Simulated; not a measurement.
# Pt6Si6Yb3, PBE: a self-consistent calculation at fixed positions

Program: an electronic-structure code (development build), plane waves with its own PAW datasets. The cell is a slab in vacuum. It was generated, and needn't be a real material.

## Input

Lengths are in Å, energies in eV and positions fractional. Keys for the starting density, mixing and convergence are left out.

```yaml
crystal:
  lattice:
    - [4.140374, 0.0, 0.0]
    - [2.065581, -5.397023, 0.0]
    - [0.0, 0.0, 22.521543]
  atoms:
    - { symbol: Pt, position: [0.612569, 0.779525, 0.159153] }
    - { symbol: Pt, position: [0.483811, 0.071429, 0.332182] }
    - { symbol: Pt, position: [0.299556, 0.352134, 0.500562] }
    - { symbol: Pt, position: [0.203399, 0.622012, 0.079593] }
    - { symbol: Pt, position: [0.035247, 0.924398, 0.248941] }
    - { symbol: Pt, position: [0.884775, 0.212169, 0.406401] }
    - { symbol: Si, position: [0.409193, 0.24914, 0.00548] }
    - { symbol: Si, position: [0.231955, 0.606476, 0.176736] }
    - { symbol: Si, position: [0.080639, 0.841643, 0.342109] }
    - { symbol: Si, position: [0.59297, 0.840466, 0.053491] }
    - { symbol: Si, position: [0.468039, 0.114062, 0.225593] }
    - { symbol: Si, position: [0.258014, 0.501405, 0.383873] }
    - { symbol: Yb, position: [0.94374, 0.208371, 0.112044] }
    - { symbol: Yb, position: [0.736996, 0.510679, 0.290051] }
    - { symbol: Yb, position: [0.661815, 0.790277, 0.458965] }
kpoints:
  mp_grid: { grid: [5, 4, 1], shift: [0.5, 0.5, 0.0] }
magnetization:
  spin_polarized: false
scf:
  occupations: { method: fermi_dirac }
  lower_state_search: "off"
hamiltonian:
  pseudopotentials: { kind: paw }
  xc: pbe
basis:
  ecutwfc: 420
```

## Result

- Free energy: -120343.4740 eV per cell, -8022.8983 eV per atom (its zero depends on the PAW datasets)
- Energy extrapolated to zero smearing: -120343.2043 eV per cell
- Valence electrons: 204
- k-points at the start of the run: 10
- Spin: not polarised

Electrons near each atom are the smooth valence density's integral over a sphere (radii in Å: Pt 1.40, Si 1.40, Yb 1.40). The spheres may overlap, only waves up to 11 Å⁻¹ are summed, and the values aren't ionic charges.

| Atom | Electrons |
|---|---|
| Pt 1 | 17.46 |
| Pt 2 | 17.29 |
| Pt 3 | 16.71 |
| Pt 4 | 17.28 |
| Pt 5 | 17.54 |
| Pt 6 | 17.01 |
| Si 7 | 2.96 |
| Si 8 | 4.36 |
| Si 9 | 4.55 |
| Si 10 | 3.53 |
| Si 11 | 3.93 |
| Si 12 | 3.72 |
| Yb 13 | 21.99 |
| Yb 14 | 22.08 |
| Yb 15 | 21.94 |

Long-wave Fourier components of the smooth valence density, as its integral over the cell times exp(-iG·r), in electrons:

| h k l | d, Å | Re | Im |
|---|---|---|---|
| 0 0 1 | 22.521 | -22.0 | -126 |
| 0 0 2 | 11.261 | 3.29 | 0.45 |
| 0 0 3 | 7.507 | -18.9 | -39.1 |
| 0 0 4 | 5.630 | -1.57 | -11.4 |
| 0 1 0 | 5.397 | 3.38 | 1.91 |
| 0 1 1 | 5.248 | 4.11 | -0.41 |
| 0 1 -1 | 5.248 | -8.75 | 17.9 |
| 0 1 2 | 4.867 | -1.03 | -2.37 |
| 0 1 -2 | 4.867 | -22.2 | -17.2 |
| 0 0 5 | 4.504 | -50.8 | -16.8 |
| 0 1 3 | 4.382 | -8.86 | -14.4 |
| 0 1 -3 | 4.382 | 9.38 | -12.1 |
| 0 1 4 | 3.896 | -26.9 | 36.1 |
| 0 1 -4 | 3.896 | 5.00 | -0.22 |

This state isn't known to be the ground state.
